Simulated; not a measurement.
# Ag4Br4, PBE with spin-orbit coupling: a self-consistent calculation at fixed positions

Program: an electronic-structure code (development build), plane waves with its own PAW datasets. The cell is strained, with displaced atoms. It was generated, and needn't be a real material.

## Input

Lengths are in Å, energies in eV and positions fractional. Keys for the starting density, mixing and convergence are left out.

```yaml
crystal:
  lattice:
    - [-5.835224, -0.026546, -0.020216]
    - [0.020216, 0.13105, 5.994862]
    - [-2.880958, 5.858498, 3.118373]
  atoms:
    - { symbol: Ag, position: [0.252312, 0.230951, 0.509678] }
    - { symbol: Ag, position: [0.769254, 0.76028, 0.491113] }
    - { symbol: Ag, position: [0.992829, 0.485455, 0.008984] }
    - { symbol: Ag, position: [0.496581, 0.990688, 0.998305] }
    - { symbol: Br, position: [0.991431, 0.005167, 0.988567] }
    - { symbol: Br, position: [0.495027, 0.505141, 0.005728] }
    - { symbol: Br, position: [0.237509, 0.742006, 0.504981] }
    - { symbol: Br, position: [0.754614, 0.237671, 0.503571] }
kpoints:
  mp_grid: { grid: [4, 4, 3], shift: [0.5, 0.0, 0.5] }
magnetization:
  noncollinear: true
  spin_orbit: true
scf:
  occupations: { method: fermi_dirac }
hamiltonian:
  pseudopotentials: { kind: paw_fr }
  xc: pbe
basis:
  ecutwfc: 420
```

## Result

- Free energy: -41508.2110 eV per cell, -5188.5264 eV per atom (its zero depends on the PAW datasets)
- Energy extrapolated to zero smearing: -41508.2106 eV per cell
- Valence electrons: 104
- k-points at the start of the run: 24
- Spin: spinor wavefunctions, with every site's spin moment under 0.01 μB

Electrons near each atom are the smooth valence density's integral over a sphere (radii in Å: Ag 1.40, Br 1.40). The spheres may overlap, only waves up to 11 Å⁻¹ are summed, and the values aren't ionic charges.

| Atom | Electrons |
|---|---|
| Ag 1 | 17.84 |
| Ag 2 | 17.83 |
| Ag 3 | 17.83 |
| Ag 4 | 17.83 |
| Br 5 | 6.05 |
| Br 6 | 6.04 |
| Br 7 | 6.04 |
| Br 8 | 6.05 |

Long-wave Fourier components of the smooth valence density, as its integral over the cell times exp(-iG·r), in electrons:

| h k l | d, Å | Re | Im |
|---|---|---|---|
| 0 0 1 | 5.802 | 0.02 | -0.19 |
| 0 1 1 | 5.422 | -1.34 | 1.11 |
| 1 0 0 | 5.232 | 2.28 | 0.39 |
| 0 1 0 | 5.229 | 3.19 | -0.45 |
| 1 0 1 | 5.194 | -0.40 | -0.03 |
| 1 -1 0 | 4.194 | -0.13 | -0.60 |
| 1 1 1 | 4.166 | -0.03 | -4.18 |
| 1 -1 -1 | 3.461 | -40.9 | 3.42 |
| 1 1 2 | 3.424 | -40.9 | 0.10 |
| 1 1 0 | 3.345 | -40.3 | -1.18 |
| 1 -1 1 | 3.340 | -40.4 | 4.58 |
| 0 1 2 | 3.317 | -0.55 | 2.08 |
| 1 0 -1 | 3.237 | -3.41 | 1.11 |
| 1 0 2 | 3.211 | -1.47 | -0.60 |

This state isn't known to be the ground state.
